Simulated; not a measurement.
# Pd2NbO3, PBE with spin-orbit coupling: a self-consistent calculation at fixed positions

Program: an electronic-structure code (development build), plane waves with its own PAW datasets. The cell is a known structure type with other elements put in, then strained and with its atoms displaced. It was generated, and needn't be a real material.

## Input

Lengths are in Å, energies in eV and positions fractional. Keys for the starting density, mixing and convergence are left out.

```yaml
crystal:
  lattice:
    - [2.655464, 4.547354, 0.097569]
    - [-2.495374, 4.454926, -0.096697]
    - [0.13063, 0.000339, 3.538723]
  atoms:
    - { symbol: Pd, position: [0.300776, 0.375031, 0.489479], spin: 1, spin_axis: [0.03689, 0.0001, 0.99932] }
    - { symbol: Pd, position: [0.712839, 0.671498, 0.483327], spin: 1, spin_axis: [0.03689, 0.0001, 0.99932] }
    - { symbol: Nb, position: [0.94944, 0.081729, 0.066872], spin: 1, spin_axis: [0.03689, 0.0001, 0.99932] }
    - { symbol: O, position: [0.460936, 0.534265, 0.961959] }
    - { symbol: O, position: [0.412919, 0.043912, 0.04855] }
    - { symbol: O, position: [0.033032, 0.563327, 0.877957] }
kpoints:
  mp_grid: { grid: [4, 4, 5], shift: [0.0, 0.5, 0.5] }
magnetization:
  noncollinear: true
  spin_orbit: true
scf:
  occupations: { method: fermi_dirac }
hamiltonian:
  pseudopotentials: { kind: paw_fr }
  xc: pbe
basis:
  ecutwfc: 420
```

## Result

- Free energy: -20197.4147 eV per cell, -3366.2358 eV per atom (its zero depends on the PAW datasets)
- Energy extrapolated to zero smearing: -20197.3228 eV per cell
- Valence electrons: 67
- k-points at the start of the run: 80
- Spin: spinor wavefunctions
- Total spin moment of the cell: about (-0.2, 0.1, 0.6) μB

Electrons near each atom are the smooth valence density's integral over a sphere (radii in Å: Pd 1.40, Nb 1.40, O 0.95). The spheres may overlap, only waves up to 11 Å⁻¹ are summed, and the values aren't ionic charges. The spin moments are the program's own, under a smooth weight round each atom that overlaps its neighbours', so an atom can show some of a neighbour's spin and they needn't add up to the total.

| Atom | Electrons | Spin moment (x, y, z), μB |
|---|---|---|
| Pd 1 | 17.65 | 0.01, 0.00, -0.03 |
| Pd 2 | 17.11 | 0.00, 0.00, -0.01 |
| Nb 3 | 10.75 | -0.12, 0.06, 0.42 |
| O 4 | 5.45 | 0.00, 0.00, -0.01 |
| O 5 | 5.49 | 0.01, 0.00, -0.02 |
| O 6 | 5.66 | 0.00, 0.00, -0.01 |

Long-wave Fourier components of the smooth valence density, as its integral over the cell times exp(-iG·r), in electrons:

| h k l | d, Å | Re | Im |
|---|---|---|---|
| 1 0 0 | 4.532 | -3.60 | -1.76 |
| 1 1 0 | 4.499 | -12.5 | 3.16 |
| 0 1 0 | 4.394 | -13.9 | -0.26 |
| 0 0 1 | 3.531 | -6.10 | -2.39 |
| 1 0 1 | 2.877 | 8.42 | -1.34 |
| 0 1 -1 | 2.844 | 17.5 | 2.24 |
| 1 1 -1 | 2.780 | 18.7 | -1.41 |
| 1 1 1 | 2.775 | 13.5 | -4.24 |
| 1 0 -1 | 2.702 | 5.11 | -3.21 |
| 0 1 1 | 2.670 | 11.8 | -9.03 |
| 2 1 0 | 2.631 | 20.5 | 1.02 |
| 1 -1 0 | 2.569 | 19.5 | 4.10 |
| 1 2 0 | 2.551 | 17.4 | -12.7 |
| 2 0 0 | 2.266 | -3.38 | 7.38 |

This state isn't known to be the ground state.
